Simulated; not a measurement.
# Si, PBE: a self-consistent calculation at fixed positions

Program: an electronic-structure code (development build), plane waves with its own PAW datasets. The system is an isolated atom, molecule or cluster in a periodic box.

## Input

Lengths are in Å, energies in eV and positions fractional. Keys for the starting density, mixing and convergence are left out.

```yaml
crystal:
  lattice:
    - [8.862925, 0.0, 0.0]
    - [0.0, 8.507334, 0.0]
    - [0.0, 0.0, 8.175309]
  atoms:
    - { symbol: Si, position: [0.713222, 0.31885, 0.387047] }
kpoints:
  mp_grid: { grid: [1, 1, 1], shift: [0.0, 0.0, 0.0] }
magnetization:
  spin_polarized: false
scf:
  occupations: { method: fermi_dirac }
  lower_state_search: "off"
hamiltonian:
  pseudopotentials: { kind: paw }
  xc: pbe
basis:
  ecutwfc: 420
```

## Result

- Free energy: -630.7616 eV per cell, -630.7616 eV per atom (its zero depends on the PAW datasets)
- Energy extrapolated to zero smearing: -630.5707 eV per cell
- Valence electrons: 4
- k-points at the start of the run: 1
- Spin: not polarised

Electrons near each atom are the smooth valence density's integral over a sphere (radii in Å: Si 1.40). The spheres may overlap, only waves up to 11 Å⁻¹ are summed, and the values aren't ionic charges.

| Atom | Electrons |
|---|---|
| Si 1 | 2.54 |

Long-wave Fourier components of the smooth valence density, as its integral over the cell times exp(-iG·r), in electrons:

| h k l | d, Å | Re | Im |
|---|---|---|---|
| 1 0 0 | 8.863 | -0.77 | 3.28 |
| 0 1 0 | 8.507 | -1.39 | -3.02 |
| 0 0 1 | 8.175 | -2.49 | -2.14 |
| 1 1 0 | 6.138 | 2.76 | -0.56 |
| 1 -1 0 | 6.138 | -2.22 | -1.74 |
| 1 0 1 | 6.009 | 2.24 | -1.64 |
| 1 0 -1 | 6.009 | -1.28 | -2.47 |
| 0 1 1 | 5.895 | -0.75 | 2.64 |
| 0 1 -1 | 5.895 | 2.49 | 1.14 |
| 1 1 1 | 4.908 | -2.04 | -1.13 |
| 1 1 -1 | 4.908 | -1.43 | 1.84 |
| 1 -1 1 | 4.908 | 0.46 | 2.28 |
| 1 -1 -1 | 4.908 | 2.33 | -0.11 |
| 2 0 0 | 4.431 | -1.84 | -0.92 |

This state isn't known to be the ground state.
